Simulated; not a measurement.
# Bi2O2Co2, PBE +U: a self-consistent calculation at fixed positions

Program: an electronic-structure code (development build), plane waves with its own PAW datasets. The cell is a known structure type with other elements put in, then strained and with its atoms displaced. It was generated, and needn't be a real material.

## Input

Lengths are in Å, energies in eV and positions fractional. Keys for the starting density, mixing and convergence are left out.

```yaml
crystal:
  lattice:
    - [3.544424, -0.00644, 0.012866]
    - [-0.00644, 3.435597, -0.005631]
    - [0.026617, -0.01165, 7.420528]
  atoms:
    - { symbol: Bi, position: [0.973402, 0.458324, 0.165517] }
    - { symbol: Bi, position: [0.453297, 0.001364, 0.847445] }
    - { symbol: O, position: [0.026078, 0.021939, 0.995472] }
    - { symbol: O, position: [0.493023, 0.550961, 0.012943] }
    - { symbol: Co, position: [0.030397, 0.515782, 0.653636] }
    - { symbol: Co, position: [0.483813, 0.037741, 0.356833] }
kpoints:
  mp_grid: { grid: [5, 5, 3], shift: [0.0, 0.5, 0.0] }
magnetization:
  spin_polarized: true
scf:
  occupations: { method: fermi_dirac }
hamiltonian:
  pseudopotentials: { kind: paw }
  xc: pbe
  hubbard:
    projectors: all-electron-ortho-atomic
    sites: [{ species: Co, l: d, u_eff: 4.27 }]
basis:
  ecutwfc: 420
```

## Result

- Free energy: -36166.9738 eV per cell, -6027.8290 eV per atom (its zero depends on the PAW datasets)
- Energy extrapolated to zero smearing: -36166.9539 eV per cell
- Valence electrons: 76
- k-points at the start of the run: 38
- Spin: collinear
- Total spin moment of the cell: about 4.0 μB

Electrons near each atom are the smooth valence density's integral over a sphere (radii in Å: Bi 1.40, O 0.95, Co 1.39). The spheres may overlap, only waves up to 11 Å⁻¹ are summed, and the values aren't ionic charges. The spin moments are the program's own, from other spheres that don't overlap.

| Atom | Electrons | Spin moment, μB |
|---|---|---|
| Bi 1 | 13.30 | 0.00 |
| Bi 2 | 13.53 | 0.00 |
| O 3 | 6.02 | 0.00 |
| O 4 | 5.93 | 0.01 |
| Co 5 | 16.22 | 1.93 |
| Co 6 | 16.22 | 1.93 |

Long-wave Fourier components of the smooth valence density, as its integral over the cell times exp(-iG·r), in electrons:

| h k l | d, Å | Re | Im |
|---|---|---|---|
| 0 0 1 | 7.420 | 6.50 | -0.25 |
| 0 0 2 | 3.710 | -6.29 | 0.66 |
| 1 0 0 | 3.544 | 0.03 | -6.08 |
| 0 1 0 | 3.436 | 0.21 | -3.36 |
| 1 0 1 | 3.207 | 4.50 | 7.92 |
| 1 0 -1 | 3.189 | -3.89 | -6.76 |
| 0 1 -1 | 3.121 | 5.46 | 7.09 |
| 0 1 1 | 3.114 | -4.62 | -5.39 |
| 1 0 2 | 2.572 | -0.61 | -32.2 |
| 1 0 -2 | 2.554 | -4.11 | 32.6 |
| 0 1 -2 | 2.525 | -0.04 | -31.9 |
| 0 1 2 | 2.517 | 5.12 | 35.3 |
| 0 0 3 | 2.474 | 16.6 | -1.20 |
| 1 -1 0 | 2.471 | -26.4 | -2.69 |

This state isn't known to be the ground state.
